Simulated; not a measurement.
# Cu2La2Se2O2, r2SCAN +U: a self-consistent calculation at fixed positions

Program: an electronic-structure code (development build), plane waves with its own PAW datasets. The cell is strained, with displaced atoms. It was generated, and needn't be a real material.

## Input

Lengths are in Å, energies in eV and positions fractional. Keys for the starting density, mixing and convergence are left out.

```yaml
crystal:
  lattice:
    - [4.251315, -0.014865, -0.206291]
    - [-0.014865, 4.203225, -0.048724]
    - [-0.446223, -0.105394, 8.551252]
  atoms:
    - { symbol: Cu, position: [0.227021, 0.789064, 0.500074], spin: 1.0 }
    - { symbol: Cu, position: [0.758626, 0.239369, 0.499368], spin: -1.0 }
    - { symbol: La, position: [0.233426, 0.255528, 0.147136], spin: 0.0 }
    - { symbol: La, position: [0.758704, 0.727269, 0.853516], spin: 0.0 }
    - { symbol: Se, position: [0.241195, 0.263808, 0.673852], spin: 0.0 }
    - { symbol: Se, position: [0.745152, 0.751609, 0.32498], spin: 0.0 }
    - { symbol: O, position: [0.247079, 0.758727, 0.010383], spin: 0.0 }
    - { symbol: O, position: [0.732258, 0.26768, 0.000755], spin: 0.0 }
kpoints:
  mp_grid: { grid: [4, 4, 2], shift: [0.0, 0.0, 0.5] }
magnetization:
  spin_polarized: true
scf:
  occupations: { method: fermi_dirac, width: 0.0161 }
hamiltonian:
  pseudopotentials: { kind: paw }
  xc: r2scan
  hubbard:
    projectors: all-electron-ortho-atomic
    sites: [{ species: Cu, l: d, u_eff: 5.14 }]
total_charge: 1
basis:
  ecutwfc: 500
```

## Result

- Free energy: -37906.4229 eV per cell, -4738.3029 eV per atom (its zero depends on the PAW datasets)
- Energy extrapolated to zero smearing: -37906.4209 eV per cell
- Valence electrons: 103
- k-points at the start of the run: 16
- Spin: collinear
- Total spin moment of the cell: about -0.1 μB

Electrons near each atom are the smooth valence density's integral over a sphere (radii in Å: Cu 1.40, La 1.40, Se 1.40, O 0.95). The spheres may overlap, only waves up to 11 Å⁻¹ are summed, and the values aren't ionic charges. The spin moments are the program's own, from other spheres that don't overlap.

| Atom | Electrons | Spin moment, μB |
|---|---|---|
| Cu 1 | 18.41 | -0.01 |
| Cu 2 | 18.41 | -0.01 |
| La 3 | 8.11 | 0.00 |
| La 4 | 8.11 | 0.00 |
| Se 5 | 15.03 | -0.01 |
| Se 6 | 15.01 | -0.02 |
| O 7 | 5.66 | -0.01 |
| O 8 | 5.66 | -0.01 |

Long-wave Fourier components of the smooth valence density, as its integral over the cell times exp(-iG·r), in electrons:

| h k l | d, Å | Re | Im |
|---|---|---|---|
| 0 0 1 | 8.518 | -27.2 | -0.56 |
| 0 0 2 | 4.259 | 25.2 | -0.75 |
| 1 0 0 | 4.235 | 4.08 | 0.14 |
| 0 1 0 | 4.202 | 2.69 | -0.45 |
| 1 0 -1 | 3.954 | -16.2 | -0.79 |
| 0 1 -1 | 3.806 | -18.9 | 2.06 |
| 0 1 1 | 3.732 | 8.11 | -1.05 |
| 1 0 1 | 3.648 | 9.74 | 0.65 |
| 1 0 -2 | 3.166 | 29.6 | 1.05 |
| 0 1 -2 | 3.029 | 29.9 | -0.95 |
| 1 -1 0 | 2.996 | -7.53 | -3.39 |
| 1 1 0 | 2.970 | 8.69 | -1.95 |
| 0 1 2 | 2.955 | -19.4 | -0.09 |
| 1 1 -1 | 2.884 | -14.1 | 1.00 |

This state isn't known to be the ground state.
